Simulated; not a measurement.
# CrCo4, PBE: a self-consistent calculation at fixed positions

Program: an electronic-structure code (development build), plane waves with its own PAW datasets. The cell is a known structure type with other elements put in, then strained and with its atoms displaced. It was generated, and needn't be a real material.

## Input

Lengths are in Å, energies in eV and positions fractional. Keys for the starting density, mixing and convergence are left out.

```yaml
crystal:
  lattice:
    - [-0.041744, 0.16896, 3.578219]
    - [2.927499, -2.863902, 1.620026]
    - [2.887956, 2.782616, -1.687022]
  atoms:
    - { symbol: Cr, position: [0.00262, 0.985314, 0.001373] }
    - { symbol: Co, position: [0.41436, 0.772289, 0.580036] }
    - { symbol: Co, position: [0.174331, 0.422165, 0.803153] }
    - { symbol: Co, position: [0.573827, 0.203557, 0.376299] }
    - { symbol: Co, position: [0.80868, 0.567547, 0.213893] }
kpoints:
  mp_grid: { grid: [6, 4, 5], shift: [0.0, 0.0, 0.0] }
magnetization:
  spin_polarized: false
scf:
  occupations: { method: fermi_dirac }
  lower_state_search: "off"
hamiltonian:
  pseudopotentials: { kind: paw }
  xc: pbe
basis:
  ecutwfc: 420
```

## Result

- Free energy: -23880.9042 eV per cell, -4776.1808 eV per atom (its zero depends on the PAW datasets)
- Energy extrapolated to zero smearing: -23880.7219 eV per cell
- Valence electrons: 82
- k-points at the start of the run: 62
- Spin: not polarised

Electrons near each atom are the smooth valence density's integral over a sphere (radii in Å: Cr 1.40, Co 1.39). The spheres may overlap, only waves up to 11 Å⁻¹ are summed, and the values aren't ionic charges.

| Atom | Electrons |
|---|---|
| Cr 1 | 13.52 |
| Co 2 | 16.84 |
| Co 3 | 16.87 |
| Co 4 | 16.89 |
| Co 5 | 16.93 |

Long-wave Fourier components of the smooth valence density, as its integral over the cell times exp(-iG·r), in electrons:

| h k l | d, Å | Re | Im |
|---|---|---|---|
| 0 1 0 | 4.159 | -8.55 | 0.67 |
| 0 0 1 | 4.051 | -3.74 | -3.66 |
| 1 0 0 | 3.172 | -2.40 | -0.44 |
| 1 0 -1 | 3.069 | 0.73 | -3.22 |
| 1 1 0 | 3.011 | -2.97 | -0.16 |
| 1 1 -1 | 2.918 | -0.85 | 2.65 |
| 0 1 1 | 2.906 | -4.85 | -3.31 |
| 0 1 -1 | 2.897 | 2.67 | -1.12 |
| 1 -1 0 | 2.213 | -5.66 | -0.26 |
| 1 -1 -1 | 2.179 | 46.5 | -2.73 |
| 1 0 1 | 2.159 | 46.9 | 3.30 |
| 1 1 1 | 2.108 | -2.86 | 1.65 |
| 0 2 0 | 2.079 | 1.01 | -0.68 |
| 1 0 -2 | 2.063 | -5.36 | -3.57 |

This state isn't known to be the ground state.
